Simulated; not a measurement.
# Bi2K2F11, PBE: a self-consistent calculation at fixed positions

Program: an electronic-structure code (development build), plane waves with its own PAW datasets. The cell is a crystal's, with a point defect. It was generated, and needn't be a real material.

## Input

Lengths are in Å, energies in eV and positions fractional. Keys for the starting density, mixing and convergence are left out.

```yaml
crystal:
  lattice:
    - [5.201132, 0.021287, -0.001108]
    - [0.021287, 5.196697, 0.004192]
    - [-0.002127, 0.008044, 9.944524]
  atoms:
    - { symbol: Bi, position: [0.003804, 0.957236, 0.251102] }
    - { symbol: Bi, position: [0.985523, 0.992178, 0.732591] }
    - { symbol: K, position: [0.469698, 0.516576, 0.003951] }
    - { symbol: K, position: [0.517889, 0.479953, 0.518496] }
    - { symbol: F, position: [0.299698, 0.741729, 0.238001] }
    - { symbol: F, position: [0.710957, 0.685816, 0.742803] }
    - { symbol: F, position: [0.717575, 0.281294, 0.235494] }
    - { symbol: F, position: [0.262847, 0.281579, 0.742514] }
    - { symbol: F, position: [0.171367, 0.717213, 0.870427] }
    - { symbol: F, position: [0.713464, 0.839012, 0.123007] }
    - { symbol: F, position: [0.838256, 0.309055, 0.912954] }
    - { symbol: F, position: [0.67327, 0.156036, 0.624037] }
    - { symbol: F, position: [0.836563, 0.709333, 0.387231] }
    - { symbol: F, position: [0.287771, 0.888769, 0.599516] }
    - { symbol: F, position: [0.146972, 0.294625, 0.367336] }
kpoints:
  mp_grid: { grid: [4, 4, 2], shift: [0.0, 0.5, 0.5] }
magnetization:
  spin_polarized: false
scf:
  occupations: { method: fermi_dirac, width: 0.0138 }
  lower_state_search: "off"
hamiltonian:
  pseudopotentials: { kind: paw }
  xc: pbe
basis:
  ecutwfc: 420
```

## Result

- Free energy: -36759.0452 eV per cell, -2450.6030 eV per atom (its zero depends on the PAW datasets)
- Energy extrapolated to zero smearing: -36759.0430 eV per cell
- Valence electrons: 125
- k-points at the start of the run: 16
- Spin: not polarised

Electrons near each atom are the smooth valence density's integral over a sphere (radii in Å: Bi 1.40, K 1.40, F 0.96). The spheres may overlap, only waves up to 11 Å⁻¹ are summed, and the values aren't ionic charges.

| Atom | Electrons |
|---|---|
| Bi 1 | 12.94 |
| Bi 2 | 12.65 |
| K 3 | 7.92 |
| K 4 | 7.97 |
| F 5 | 6.72 |
| F 6 | 6.61 |
| F 7 | 6.59 |
| F 8 | 6.63 |
| F 9 | 6.63 |
| F 10 | 6.67 |
| F 11 | 6.57 |
| F 12 | 6.66 |
| F 13 | 6.67 |
| F 14 | 6.64 |
| F 15 | 6.60 |

Long-wave Fourier components of the smooth valence density, as its integral over the cell times exp(-iG·r), in electrons:

| h k l | d, Å | Re | Im |
|---|---|---|---|
| 0 0 1 | 9.944 | -5.83 | 3.82 |
| 1 0 0 | 5.201 | 10.9 | 6.38 |
| 0 1 0 | 5.197 | 7.49 | 7.66 |
| 0 0 2 | 4.972 | -28.6 | -1.39 |
| 1 0 -1 | 4.610 | -3.35 | 6.21 |
| 0 1 1 | 4.609 | 0.16 | 5.04 |
| 1 0 1 | 4.608 | 5.00 | 1.13 |
| 0 1 -1 | 4.603 | -11.8 | 3.66 |
| 1 1 0 | 3.691 | 27.9 | 1.10 |
| 1 -1 0 | 3.661 | 19.6 | -1.11 |
| 0 1 2 | 3.595 | -21.0 | -19.5 |
| 1 0 -2 | 3.595 | -30.0 | -17.0 |
| 1 0 2 | 3.593 | -17.0 | 19.4 |
| 0 1 -2 | 3.590 | -26.2 | 13.8 |

This state isn't known to be the ground state.
